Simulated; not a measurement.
# BaNd2CoO5, RPBE +U: a self-consistent calculation at fixed positions

Program: an electronic-structure code (development build), plane waves with its own PAW datasets. The cell is strained, with displaced atoms. It was generated, and needn't be a real material.

## Input

Lengths are in Å, energies in eV and positions fractional. Keys for the starting density, mixing and convergence are left out.

```yaml
crystal:
  lattice:
    - [0.225031, 6.062458, -0.03483]
    - [3.824222, 0.143874, -0.029003]
    - [2.069564, 3.137668, -5.826682]
  atoms:
    - { symbol: Ba, position: [0.977253, 0.03035, 0.011828] }
    - { symbol: Nd, position: [0.718931, 0.199115, 0.568357] }
    - { symbol: Nd, position: [0.303147, 0.803581, 0.362599] }
    - { symbol: Co, position: [0.472003, 0.536594, 0.011516] }
    - { symbol: O, position: [0.4835, 0.956634, 0.967349] }
    - { symbol: O, position: [0.125807, 0.341183, 0.297103] }
    - { symbol: O, position: [0.611219, 0.368576, 0.300009] }
    - { symbol: O, position: [0.883102, 0.681993, 0.720984] }
    - { symbol: O, position: [0.426388, 0.566812, 0.721059] }
kpoints:
  mp_grid: { grid: [4, 5, 3], shift: [0.5, 0.0, 0.5] }
magnetization:
  spin_polarized: false
scf:
  occupations: { method: fermi_dirac }
hamiltonian:
  pseudopotentials: { kind: paw }
  xc: rpbe
  hubbard:
    projectors: atomic
    sites:
      - { species: Co, l: d, u_eff: 4.93 }
      - { species: Nd, l: f, u_eff: 3.92 }
basis:
  ecutwfc: 420
```

## Result

- Free energy: -28614.4166 eV per cell, -3179.3796 eV per atom (its zero depends on the PAW datasets)
- Energy extrapolated to zero smearing: -28614.2950 eV per cell
- Valence electrons: 85
- k-points at the start of the run: 30
- Spin: not polarised

Electrons near each atom are the smooth valence density's integral over a sphere (radii in Å: Ba 1.40, Nd 1.40, Co 1.39, O 0.95). The spheres may overlap, only waves up to 11 Å⁻¹ are summed, and the values aren't ionic charges.

| Atom | Electrons |
|---|---|
| Ba 1 | 7.37 |
| Nd 2 | 11.79 |
| Nd 3 | 11.70 |
| Co 4 | 17.99 |
| O 5 | 6.00 |
| O 6 | 5.73 |
| O 7 | 5.68 |
| O 8 | 5.61 |
| O 9 | 5.61 |

Eigenvalues of the Hubbard occupation matrices (for one spin):

- Nd 2 4f: 0.02 0.02 0.03 0.04 0.05 0.51 0.99
- Nd 3 4f: 0.01 0.01 0.01 0.03 0.04 0.61 0.99
- Co 4 3d: 0.42 0.64 0.96 0.98 0.99

Long-wave Fourier components of the smooth valence density, as its integral over the cell times exp(-iG·r), in electrons:

| h k l | d, Å | Re | Im |
|---|---|---|---|
| 0 0 1 | 5.794 | 5.47 | -3.86 |
| 1 0 1 | 5.387 | -22.8 | -4.65 |
| 1 0 0 | 5.339 | -20.6 | -1.00 |
| 0 1 1 | 3.640 | -10.2 | 6.62 |
| 0 1 0 | 3.609 | -11.6 | 2.25 |
| 1 1 1 | 3.342 | -4.39 | -6.86 |
| 1 0 2 | 3.272 | -0.18 | 1.04 |
| 1 0 -1 | 3.240 | -0.91 | -4.91 |
| 1 -1 0 | 3.124 | 2.38 | 6.91 |
| 2 0 1 | 3.025 | 15.2 | 10.8 |
| 1 1 2 | 2.919 | 21.9 | -4.36 |
| 0 0 2 | 2.897 | 6.99 | 2.84 |
| 1 1 0 | 2.872 | 22.2 | -1.67 |
| 1 -1 -1 | 2.757 | 17.1 | 2.88 |

This state isn't known to be the ground state.
